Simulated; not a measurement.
# S2Yb2, r2SCAN: a self-consistent calculation at fixed positions

Program: an electronic-structure code (development build), plane waves with its own PAW datasets. The cell is a known structure type with other elements put in, at an estimated volume. It was generated, and needn't be a real material.

## Input

Lengths are in Å, energies in eV and positions fractional. Keys for the starting density, mixing and convergence are left out.

```yaml
crystal:
  lattice:
    - [2.71092, 2.71092, 5.42184]
    - [5.42184, 2.71092, 2.71092]
    - [2.71092, 5.42184, 2.71092]
  atoms:
    - { symbol: S, position: [0.25, 0.25, 0.25], spin: 0.0 }
    - { symbol: S, position: [0.75, 0.75, 0.75], spin: 0.0 }
    - { symbol: Yb, position: [0.0, 0.0, 0.0], spin: 1.0 }
    - { symbol: Yb, position: [0.5, 0.5, 0.5], spin: -1.0 }
kpoints:
  mp_grid: { grid: [6, 6, 6], shift: [0.5, 0.5, 0.5] }
magnetization:
  spin_polarized: true
scf:
  occupations: { method: fermi_dirac, width: 0.0272 }
hamiltonian:
  pseudopotentials: { kind: paw }
  xc: r2scan
basis:
  ecutwfc: 500
```

## Result

- Free energy: -29433.0487 eV per cell, -7358.2622 eV per atom (its zero depends on the PAW datasets)
- Energy extrapolated to zero smearing: -29433.0457 eV per cell
- Valence electrons: 60
- k-points at the start of the run: 28
- Spin: collinear, with every site's spin moment under 0.01 μB

Electrons near each atom are the smooth valence density's integral over a sphere (radii in Å: S 1.32, Yb 1.40). The spheres may overlap, only waves up to 11 Å⁻¹ are summed, and the values aren't ionic charges.

| Atom | Electrons |
|---|---|
| S 1 | 5.59 |
| S 2 | 5.59 |
| Yb 3 | 22.20 |
| Yb 4 | 22.20 |

Long-wave Fourier components of the smooth valence density, as its integral over the cell times exp(-iG·r), in electrons:

| h k l | d, Å | Re | Im |
|---|---|---|---|
| 1 0 1 | 3.130 | 28.0 | 0.00 |
| 0 1 1 | 3.130 | 28.0 | 0.00 |
| 1 1 0 | 3.130 | 28.0 | 0.00 |
| 2 2 2 | 3.130 | 28.0 | 0.00 |
| 1 1 2 | 2.711 | 35.4 | 0.00 |
| 2 1 1 | 2.711 | 35.4 | 0.00 |
| 1 2 1 | 2.711 | 35.4 | 0.00 |
| 3 2 3 | 1.917 | 24.0 | 0.00 |
| 1 0 -1 | 1.917 | 24.0 | 0.00 |
| 0 1 -1 | 1.917 | 24.0 | 0.00 |
| 1 -1 0 | 1.917 | 24.0 | 0.00 |
| 2 3 3 | 1.917 | 24.0 | 0.00 |
| 3 3 2 | 1.917 | 24.0 | 0.00 |
| 2 1 3 | 1.635 | 18.3 | 0.00 |

This state isn't known to be the ground state.
